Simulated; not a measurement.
# W2Fe2O8, PBE +U: a self-consistent calculation at fixed positions

Program: an electronic-structure code (development build), plane waves with its own PAW datasets. The cell matches entry 9000224 of the Crystallography Open Database, at 1.030 times its volume per atom.

## Input

Lengths are in Å, energies in eV and positions fractional. Keys for the starting density, mixing and convergence are left out.

```yaml
crystal:
  lattice:
    - [4.79751381, 0.0, 0.0]
    - [0.0, 5.77721663, 0.0]
    - [-0.01489754, 0.0, 5.01969425]
  atoms:
    - { symbol: W, position: [0.0, 0.1808, 0.25], spin: 1.0 }
    - { symbol: W, position: [0.0, 0.8192, 0.75], spin: -1.0 }
    - { symbol: Fe, position: [0.5, 0.3215, 0.75], spin: 4.0 }
    - { symbol: Fe, position: [0.5, 0.6785, 0.25], spin: -4.0 }
    - { symbol: O, position: [0.2158, 0.1068, 0.5833], spin: 0.0 }
    - { symbol: O, position: [0.7842, 0.1068, 0.9167], spin: 0.0 }
    - { symbol: O, position: [0.7842, 0.8932, 0.4167], spin: 0.0 }
    - { symbol: O, position: [0.2158, 0.8932, 0.0833], spin: 0.0 }
    - { symbol: O, position: [0.2623, 0.385, 0.0912], spin: 0.0 }
    - { symbol: O, position: [0.7377, 0.385, 0.4088], spin: 0.0 }
    - { symbol: O, position: [0.7377, 0.615, 0.9088], spin: 0.0 }
    - { symbol: O, position: [0.2623, 0.615, 0.5912], spin: 0.0 }
kpoints:
  mp_grid: { grid: [4, 3, 4], shift: [0.0, 0.0, 0.0] }
magnetization:
  spin_polarized: true
scf:
  occupations: { method: tetrahedron }
hamiltonian:
  pseudopotentials: { kind: paw }
  xc: pbe
  hubbard:
    projectors: all-electron-ortho-atomic
    sites: [{ species: Fe, l: d, u_eff: 4.16 }]
basis:
  ecutwfc: 420
```

## Result

- Free energy: -34268.6634 eV per cell, -2855.7220 eV per atom (its zero depends on the PAW datasets)
- Valence electrons: 108
- k-points at the start of the run: 26 (the crystal's symmetry wasn't imposed)
- Spin: collinear
- Total spin moment of the cell: about 0.0 μB

Electrons near each atom are the smooth valence density's integral over a sphere (radii in Å: W 1.40, Fe 1.40, O 0.95). The spheres may overlap, only waves up to 11 Å⁻¹ are summed, and the values aren't ionic charges. The spin moments are the program's own, from other spheres that don't overlap.

| Atom | Electrons | Spin moment, μB |
|---|---|---|
| W 1 | 12.84 | 0.01 |
| W 2 | 12.84 | -0.01 |
| Fe 3 | 15.45 | 3.36 |
| Fe 4 | 15.45 | -3.36 |
| O 5 | 5.73 | 0.01 |
| O 6 | 5.74 | 0.01 |
| O 7 | 5.74 | -0.01 |
| O 8 | 5.73 | -0.01 |
| O 9 | 5.70 | 0.00 |
| O 10 | 5.69 | 0.01 |
| O 11 | 5.69 | -0.01 |
| O 12 | 5.70 | 0.00 |

Long-wave Fourier components of the smooth valence density, as the integral over the cell of the density times exp(-iG·r), in electrons:

| h k l | d, Å | Re | Im |
|---|---|---|---|
| 0 1 0 | 5.777 | -2.18 | 0.00 |
| 1 0 0 | 4.798 | -3.73 | -0.01 |
| 0 1 1 | 3.789 | 5.71 | 0.00 |
| 0 1 -1 | 3.789 | -5.71 | 0.00 |
| 1 1 0 | 3.691 | 22.4 | -0.07 |
| 1 -1 0 | 3.691 | 22.4 | -0.07 |
| 1 1 -1 | 2.977 | 30.7 | 0.03 |
| 1 -1 -1 | 2.977 | -30.7 | -0.03 |
| 1 1 1 | 2.970 | -31.7 | -0.04 |
| 1 -1 1 | 2.970 | 31.7 | 0.04 |
| 0 2 0 | 2.889 | -16.5 | 0.00 |
| 0 0 2 | 2.510 | -17.3 | 0.01 |
| 0 2 1 | 2.504 | -8.59 | 0.00 |
| 0 2 -1 | 2.504 | 8.59 | 0.00 |

This state isn't known to be the ground state.
